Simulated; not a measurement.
# W2La6, PBEsol: a self-consistent calculation at fixed positions

Program: an electronic-structure code (development build), plane waves with its own PAW datasets. The cell is a known structure type with other elements put in, at an estimated volume. It was generated, and needn't be a real material.

## Input

Lengths are in Å, energies in eV and positions fractional. Keys for the starting density, mixing and convergence are left out.

```yaml
crystal:
  lattice:
    - [3.41763095, 5.91950566, 0.0]
    - [-3.41763095, 5.91950566, 0.0]
    - [0.0, 0.0, 5.44966905]
  atoms:
    - { symbol: W, position: [0.3333, 0.3334, 0.25], spin: 1, spin_axis: [0.05414, -0.25476, 0.96549] }
    - { symbol: W, position: [0.6666, 0.6667, 0.75], spin: 1, spin_axis: [0.45766, -0.74804, -0.4806] }
    - { symbol: La, position: [0.833, 0.833, 0.25] }
    - { symbol: La, position: [0.167, 0.666, 0.75] }
    - { symbol: La, position: [0.334, 0.833, 0.25] }
    - { symbol: La, position: [0.167, 0.167, 0.75] }
    - { symbol: La, position: [0.833, 0.334, 0.25] }
    - { symbol: La, position: [0.666, 0.167, 0.75] }
kpoints:
  mp_grid: { grid: [3, 3, 4], shift: [0.0, 0.0, 0.5] }
magnetization:
  noncollinear: true
  spin_orbit: false
scf:
  occupations: { method: fermi_dirac }
hamiltonian:
  pseudopotentials: { kind: paw }
  xc: pbesol
basis:
  ecutwfc: 420
```

## Result

- Free energy: -57475.9548 eV per cell, -7184.4944 eV per atom (its zero depends on the PAW datasets)
- Energy extrapolated to zero smearing: -57475.7729 eV per cell
- Valence electrons: 94
- k-points at the start of the run: 8
- Spin: spinor wavefunctions, with every site's spin moment under 0.01 μB

Electrons near each atom are the smooth valence density's integral over a sphere (radii in Å: W 1.40, La 1.40). The spheres may overlap, only waves up to 11 Å⁻¹ are summed, and the values aren't ionic charges.

| Atom | Electrons |
|---|---|
| W 1 | 12.16 |
| W 2 | 12.16 |
| La 3 | 8.40 |
| La 4 | 8.40 |
| La 5 | 8.40 |
| La 6 | 8.40 |
| La 7 | 8.40 |
| La 8 | 8.40 |

Long-wave Fourier components of the smooth valence density, as its integral over the cell times exp(-iG·r), in electrons:

| h k l | d, Å | Re | Im |
|---|---|---|---|
| 1 0 0 | 5.920 | -3.68 | 0.00 |
| 0 1 0 | 5.920 | -3.68 | 0.00 |
| 1 1 0 | 5.920 | -3.67 | 0.00 |
| 0 1 1 | 4.009 | -6.16 | 0.01 |
| 0 1 -1 | 4.009 | 6.16 | -0.01 |
| 1 0 1 | 4.009 | -6.16 | -0.01 |
| 1 0 -1 | 4.009 | 6.16 | 0.01 |
| 1 1 1 | 4.009 | 6.16 | 0.00 |
| 1 1 -1 | 4.009 | -6.16 | 0.00 |
| 1 -1 0 | 3.418 | 6.94 | 0.01 |
| 2 1 0 | 3.418 | 6.94 | 0.01 |
| 1 2 0 | 3.418 | 6.94 | -0.01 |
| 2 0 0 | 2.960 | -18.8 | 0.00 |
| 0 2 0 | 2.960 | -18.8 | 0.00 |

This state isn't known to be the ground state.
